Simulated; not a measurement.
# Sr2Au2Sb2, r2SCAN0: a self-consistent calculation at fixed positions

Program: an electronic-structure code (development build), plane waves with its own PAW datasets. The cell is a known structure type with other elements put in, at an estimated volume. It was generated, and needn't be a real material.

## Input

Lengths are in Å, energies in eV and positions fractional. Keys for the starting density, mixing and convergence are left out.

```yaml
crystal:
  lattice:
    - [2.333763, 4.042193, 0.0]
    - [-2.333763, 4.042193, 0.0]
    - [0.0, 0.0, 9.153409]
  atoms:
    - { symbol: Sr, position: [0.0, 0.0, 0.0] }
    - { symbol: Sr, position: [0.0, 0.0, 0.5] }
    - { symbol: Au, position: [0.3333, 0.3334, 0.25] }
    - { symbol: Au, position: [0.6666, 0.6667, 0.75] }
    - { symbol: Sb, position: [0.3333, 0.3334, 0.75] }
    - { symbol: Sb, position: [0.6666, 0.6667, 0.25] }
kpoints:
  mp_grid: { grid: [3, 3, 1], shift: [0, 0, 0] }
magnetization:
  spin_polarized: false
scf:
  occupations: { method: fermi_dirac }
hamiltonian:
  pseudopotentials: { kind: paw }
  xc: r2scan0
basis:
  ecutwfc: 500
```

## Result

The hybrid ran on the mesh above. Its free energy and density were then corrected to a 5×5×2 mesh, by adding the change that an r2SCAN run showed between the two meshes.

- Free energy: -46435.1402 eV per cell, -7739.1900 eV per atom (its zero depends on the PAW datasets)
- Valence electrons: 88
- k-points at the start of the run: 4
- Spin: not polarised

Electrons near each atom are the smooth valence density's integral over a sphere (radii in Å: Sr 1.40, Au 1.40, Sb 1.40). The spheres may overlap, only waves up to 11 Å⁻¹ are summed, and the values aren't ionic charges.

| Atom | Electrons |
|---|---|
| Sr 1 | 7.95 |
| Sr 2 | 7.95 |
| Au 3 | 17.97 |
| Au 4 | 17.97 |
| Sb 5 | 13.26 |
| Sb 6 | 13.26 |

Long-wave Fourier components of the smooth valence density, as its integral over the cell times exp(-iG·r), in electrons:

| h k l | d, Å | Re | Im |
|---|---|---|---|
| 0 0 2 | 4.577 | -40.6 | 0.00 |
| 0 1 0 | 4.042 | -13.3 | 0.01 |
| 1 0 0 | 4.042 | -13.3 | -0.01 |
| 1 1 0 | 4.042 | -13.2 | 0.00 |
| 0 1 1 | 3.698 | -5.75 | 0.00 |
| 0 1 -1 | 3.698 | 5.75 | 0.00 |
| 1 0 1 | 3.698 | -5.75 | 0.00 |
| 1 0 -1 | 3.698 | 5.75 | 0.00 |
| 1 1 1 | 3.698 | 5.75 | 0.00 |
| 1 1 -1 | 3.698 | -5.75 | 0.00 |
| 0 1 2 | 3.030 | 30.1 | -0.01 |
| 0 1 -2 | 3.030 | 30.1 | -0.01 |
| 1 0 2 | 3.030 | 30.1 | 0.01 |
| 1 0 -2 | 3.030 | 30.1 | 0.01 |

This state isn't known to be the ground state.
